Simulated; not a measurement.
# P4Ba4Pt2, PBE: a self-consistent calculation at fixed positions

Program: an electronic-structure code (development build), plane waves with its own PAW datasets. The cell is a known structure type with other elements put in, at an estimated volume. It was generated, and needn't be a real material.

## Input

Lengths are in Å, energies in eV and positions fractional. Keys for the starting density, mixing and convergence are left out.

```yaml
crystal:
  lattice:
    - [6.34621, 0.0, 0.0]
    - [3.173105, -6.939388, 0.0]
    - [0.0, 0.0, -5.891839]
  atoms:
    - { symbol: P, position: [0.2822, 0.7764, 0.75] }
    - { symbol: P, position: [0.7178, 0.2236, 0.25] }
    - { symbol: P, position: [0.0586, 0.2236, 0.25] }
    - { symbol: P, position: [0.9414, 0.7764, 0.75] }
    - { symbol: Ba, position: [0.4194, 0.1612, 0.75] }
    - { symbol: Ba, position: [0.5806, 0.8388, 0.25] }
    - { symbol: Pt, position: [0.0, 0.0, 0.0] }
    - { symbol: Pt, position: [0.0, 0.0, 0.5] }
    - { symbol: Ba, position: [0.7118, 0.5764, 0.75] }
    - { symbol: Ba, position: [0.2882, 0.4236, 0.25] }
kpoints:
  mp_grid: { grid: [3, 3, 3], shift: [0.0, 0.0, 0.5] }
magnetization:
  spin_polarized: false
scf:
  occupations: { method: fermi_dirac }
  lower_state_search: "off"
hamiltonian:
  pseudopotentials: { kind: paw }
  xc: pbe
basis:
  ecutwfc: 420
```

## Result

- Free energy: -51869.0016 eV per cell, -5186.9002 eV per atom (its zero depends on the PAW datasets)
- Energy extrapolated to zero smearing: -51868.8943 eV per cell
- Valence electrons: 96
- k-points at the start of the run: 8
- Spin: not polarised

Electrons near each atom are the smooth valence density's integral over a sphere (radii in Å: P 1.39, Ba 1.40, Pt 1.40). The spheres may overlap, only waves up to 11 Å⁻¹ are summed, and the values aren't ionic charges.

| Atom | Electrons |
|---|---|
| P 1 | 5.07 |
| P 2 | 5.07 |
| P 3 | 5.07 |
| P 4 | 5.07 |
| Ba 5 | 7.42 |
| Ba 6 | 7.42 |
| Pt 7 | 17.21 |
| Pt 8 | 17.21 |
| Ba 9 | 7.71 |
| Ba 10 | 7.71 |

Long-wave Fourier components of the smooth valence density, as its integral over the cell times exp(-iG·r), in electrons:

| h k l | d, Å | Re | Im |
|---|---|---|---|
| 0 1 0 | 6.939 | 29.7 | 0.00 |
| 1 0 0 | 5.771 | 20.9 | 0.00 |
| 1 1 0 | 5.771 | 20.9 | 0.00 |
| 0 1 1 | 4.491 | -8.49 | 0.00 |
| 0 1 -1 | 4.491 | 8.49 | 0.00 |
| 1 0 1 | 4.123 | -1.90 | 0.00 |
| 1 0 -1 | 4.123 | 1.90 | 0.00 |
| 1 1 1 | 4.123 | 1.90 | 0.00 |
| 1 1 -1 | 4.123 | -1.90 | 0.00 |
| 1 2 0 | 3.738 | 28.9 | 0.00 |
| 1 -1 0 | 3.738 | 28.9 | 0.00 |
| 0 2 0 | 3.470 | 16.7 | 0.00 |
| 2 1 0 | 3.173 | 32.8 | 0.00 |
| 1 2 1 | 3.157 | -16.0 | 0.00 |

This state isn't known to be the ground state.
